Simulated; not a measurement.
# S8Sm4Cu4, PBE: a self-consistent calculation at fixed positions

Program: an electronic-structure code (development build), plane waves with its own PAW datasets. The cell is a crystal's, with a point defect. It was generated, and needn't be a real material.

## Input

Lengths are in Å, energies in eV and positions fractional. Keys for the starting density, mixing and convergence are left out.

```yaml
crystal:
  lattice:
    - [6.446931, -0.009117, 0.061784]
    - [-0.010014, 7.030663, 0.126051]
    - [-0.917102, 0.120336, 6.557644]
  atoms:
    - { symbol: S, position: [0.579777, 0.270429, 0.011166] }
    - { symbol: S, position: [0.41771, 0.781194, 0.505675] }
    - { symbol: S, position: [0.417062, 0.716312, 0.998954] }
    - { symbol: S, position: [0.574201, 0.232331, 0.484534] }
    - { symbol: Sm, position: [0.294962, 0.052633, 0.194651] }
    - { symbol: Sm, position: [0.697847, 0.550225, 0.314627] }
    - { symbol: Sm, position: [0.689429, 0.956479, 0.801644] }
    - { symbol: Sm, position: [0.304343, 0.44436, 0.695962] }
    - { symbol: Cu, position: [0.103698, 0.378794, 0.282523] }
    - { symbol: S, position: [0.925775, 0.889045, 0.220643] }
    - { symbol: S, position: [0.915719, 0.633392, 0.714409] }
    - { symbol: S, position: [0.087805, 0.121919, 0.784538] }
    - { symbol: S, position: [0.078675, 0.652108, 0.058253] }
    - { symbol: Cu, position: [0.911728, 0.155419, 0.452029] }
    - { symbol: Cu, position: [0.91211, 0.348423, 0.951902] }
    - { symbol: Cu, position: [0.104311, 0.839304, 0.560433] }
kpoints:
  mp_grid: { grid: [3, 3, 3], shift: [0.0, 0.5, 0.5] }
magnetization:
  spin_polarized: false
scf:
  occupations: { method: fermi_dirac }
  lower_state_search: "off"
hamiltonian:
  pseudopotentials: { kind: paw }
  xc: pbe
basis:
  ecutwfc: 420
```

## Result

- Free energy: -66692.9608 eV per cell, -4168.3101 eV per atom (its zero depends on the PAW datasets)
- Energy extrapolated to zero smearing: -66691.4391 eV per cell
- Valence electrons: 188
- k-points at the start of the run: 14
- Spin: not polarised

Electrons near each atom are the smooth valence density's integral over a sphere (radii in Å: S 1.32, Sm 1.40, Cu 1.40). The spheres may overlap, only waves up to 11 Å⁻¹ are summed, and the values aren't ionic charges.

| Atom | Electrons |
|---|---|
| S 1 | 5.45 |
| S 2 | 5.55 |
| S 3 | 5.42 |
| S 4 | 5.49 |
| Sm 5 | 13.78 |
| Sm 6 | 13.75 |
| Sm 7 | 13.74 |
| Sm 8 | 13.75 |
| Cu 9 | 18.67 |
| S 10 | 5.48 |
| S 11 | 5.51 |
| S 12 | 5.47 |
| S 13 | 5.43 |
| Cu 14 | 18.76 |
| Cu 15 | 18.71 |
| Cu 16 | 18.95 |

Long-wave Fourier components of the smooth valence density, as the integral over the cell of the density times exp(-iG·r), in electrons:

| h k l | d, Å | Re | Im |
|---|---|---|---|
| 0 1 0 | 7.027 | -2.43 | -20.4 |
| 0 0 1 | 6.563 | -15.6 | -7.94 |
| 1 0 0 | 6.393 | 40.4 | -3.81 |
| 1 0 -1 | 4.907 | -5.85 | 15.1 |
| 0 1 1 | 4.885 | -24.9 | -1.18 |
| 1 1 0 | 4.734 | 5.69 | -14.6 |
| 1 -1 0 | 4.724 | -9.32 | 16.5 |
| 0 1 -1 | 4.712 | 1.90 | -16.2 |
| 1 0 1 | 4.310 | -15.3 | 1.25 |
| 1 -1 -1 | 4.072 | -5.94 | 5.46 |
| 1 1 -1 | 3.976 | 3.00 | -22.1 |
| 1 1 1 | 3.716 | -55.1 | 1.73 |
| 1 -1 1 | 3.634 | -26.3 | -0.72 |
| 0 2 0 | 3.514 | 1.59 | 22.9 |

This state isn't known to be the ground state. Spin polarisation was switched off, and a magnetic state may lie much lower.
